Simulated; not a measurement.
# Bi2P2O8, PBE: a self-consistent calculation at fixed positions

Program: an electronic-structure code (development build), plane waves with its own PAW datasets. The cell matches entry 9008089 of the Crystallography Open Database, at 1.040 times its volume per atom.

## Input

Lengths are in Å, energies in eV and positions fractional. Keys for the starting density, mixing and convergence are left out.

```yaml
crystal:
  lattice:
    - [4.943447, 0.0, 0.0]
    - [0.0, 7.151791, 0.0]
    - [-0.52357, 0.0, 4.742427]
  atoms:
    - { symbol: Bi, position: [0.144, 0.0, 0.175] }
    - { symbol: Bi, position: [0.856, 0.5, 0.825] }
    - { symbol: P, position: [0.31, 0.5, 0.325] }
    - { symbol: P, position: [0.69, 0.0, 0.675] }
    - { symbol: O, position: [0.22, 0.332, 0.125] }
    - { symbol: O, position: [0.78, 0.832, 0.875] }
    - { symbol: O, position: [0.108, 0.668, 0.257] }
    - { symbol: O, position: [0.892, 0.168, 0.743] }
    - { symbol: O, position: [0.607, 0.561, 0.278] }
    - { symbol: O, position: [0.393, 0.061, 0.722] }
    - { symbol: O, position: [0.3, 0.439, 0.64] }
    - { symbol: O, position: [0.7, 0.939, 0.36] }
kpoints:
  mp_grid: { grid: [4, 3, 4], shift: [0.0, 0.0, 0.0] }
magnetization:
  spin_polarized: false
scf:
  occupations: { method: fermi_dirac }
  lower_state_search: "off"
hamiltonian:
  pseudopotentials: { kind: paw }
  xc: pbe
basis:
  ecutwfc: 420
```

## Result

- Free energy: -30845.1879 eV per cell, -2570.4323 eV per atom (its zero depends on the PAW datasets)
- Energy extrapolated to zero smearing: -30845.1879 eV per cell
- Valence electrons: 88
- k-points at the start of the run: 20
- Spin: not polarised

Electrons near each atom are the smooth valence density's integral over a sphere (radii in Å: Bi 1.40, P 1.39, O 0.95). The spheres may overlap, only waves up to 11 Å⁻¹ are summed, and the values aren't ionic charges.

| Atom | Electrons |
|---|---|
| Bi 1 | 12.38 |
| Bi 2 | 12.38 |
| P 3 | 9.18 |
| P 4 | 9.18 |
| O 5 | 5.85 |
| O 6 | 5.85 |
| O 7 | 5.83 |
| O 8 | 5.83 |
| O 9 | 5.79 |
| O 10 | 5.79 |
| O 11 | 5.80 |
| O 12 | 5.80 |

Long-wave Fourier components of the smooth valence density, as its integral over the cell times exp(-iG·r), in electrons:

| h k l | d, Å | Re | Im |
|---|---|---|---|
| 1 0 0 | 4.914 | 10.0 | 0.00 |
| 0 0 1 | 4.742 | 5.55 | 0.00 |
| 1 1 0 | 4.050 | -9.43 | 0.40 |
| 1 -1 0 | 4.050 | 9.43 | 0.40 |
| 0 1 1 | 3.952 | 9.47 | -2.40 |
| 0 1 -1 | 3.952 | -9.47 | 2.40 |
| 1 0 -1 | 3.616 | 26.3 | 0.00 |
| 0 2 0 | 3.576 | 26.5 | -0.03 |
| 1 0 1 | 3.239 | -5.06 | 0.00 |
| 1 1 -1 | 3.227 | -5.09 | 2.07 |
| 1 -1 -1 | 3.227 | 5.09 | 2.07 |
| 1 1 1 | 2.951 | -1.59 | -17.7 |
| 1 -1 1 | 2.951 | 1.59 | -17.7 |
| 1 2 0 | 2.891 | -3.06 | -1.54 |

This state isn't known to be the ground state.
